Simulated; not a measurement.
# VO2Li, RPBE with spin-orbit coupling: a self-consistent calculation at fixed positions

Program: an electronic-structure code (development build), plane waves with its own PAW datasets. The cell matches entry 1529719 of the Crystallography Open Database, at 1.047 times its volume per atom.

## Input

Lengths are in Å, energies in eV and positions fractional. Keys for the starting density, mixing and convergence are left out.

```yaml
crystal:
  lattice:
    - [1.44049318, 0.8316712, 5.00029286]
    - [-1.44049318, 0.8316712, 5.00029286]
    - [0.0, -1.6633424, 5.00029286]
  atoms:
    - { symbol: V, position: [0.5, 0.5, 0.5], spin: 2, spin_axis: [0.0, -0.31564, 0.94888] }
    - { symbol: O, position: [0.2418, 0.2418, 0.2418] }
    - { symbol: O, position: [0.7582, 0.7582, 0.7582] }
    - { symbol: Li, position: [0.0, 0.0, 0.0] }
kpoints:
  mp_grid: { grid: [7, 7, 7], shift: [0.0, 0.0, 0.0] }
magnetization:
  noncollinear: true
  spin_orbit: true
scf:
  occupations: { method: fermi_dirac }
hamiltonian:
  pseudopotentials: { kind: paw_fr }
  xc: rpbe
basis:
  ecutwfc: 420
```

## Result

- Free energy: -4264.5307 eV per cell, -1066.1327 eV per atom (its zero depends on the PAW datasets)
- Energy extrapolated to zero smearing: -4264.4951 eV per cell
- Valence electrons: 28
- k-points at the start of the run: 100
- Spin: spinor wavefunctions
- Total spin moment of the cell: about (0.0, -0.6, 1.9) μB

Electrons near each atom are the smooth valence density's integral over a sphere (radii in Å: V 1.40, O 0.95, Li 1.40). The spheres may overlap, only waves up to 11 Å⁻¹ are summed, and the values aren't ionic charges. The spin moments are the program's own, under a smooth weight round each atom that overlaps its neighbours', so an atom can show some of a neighbour's spin and they needn't add up to the total.

| Atom | Electrons | Spin moment (x, y, z), μB |
|---|---|---|
| V 1 | 13.03 | 0.00, -0.50, 1.51 |
| O 2 | 5.77 | 0.00, -0.09, 0.26 |
| O 3 | 5.77 | 0.00, -0.09, 0.26 |
| Li 4 | 3.18 | 0.00, -0.01, 0.02 |

Long-wave Fourier components of the smooth valence density, as its integral over the cell times exp(-iG·r), in electrons:

| h k l | d, Å | Re | Im |
|---|---|---|---|
| 1 1 1 | 5.000 | -10.0 | 0.00 |
| 2 2 2 | 2.500 | 1.41 | 0.00 |
| 0 0 1 | 2.461 | -5.03 | 0.00 |
| 0 1 0 | 2.461 | -5.03 | 0.00 |
| 1 0 0 | 2.461 | -5.03 | 0.00 |
| 1 1 0 | 2.368 | 1.10 | 0.00 |
| 1 0 1 | 2.368 | 1.10 | 0.00 |
| 0 1 1 | 2.368 | 1.10 | 0.00 |
| 1 1 2 | 2.077 | 13.8 | 0.00 |
| 2 1 1 | 2.077 | 13.8 | 0.00 |
| 1 2 1 | 2.077 | 13.8 | 0.00 |
| 2 2 1 | 1.918 | -2.57 | 0.00 |
| 2 1 2 | 1.918 | -2.57 | 0.00 |
| 1 2 2 | 1.918 | -2.57 | 0.00 |

This state isn't known to be the ground state.
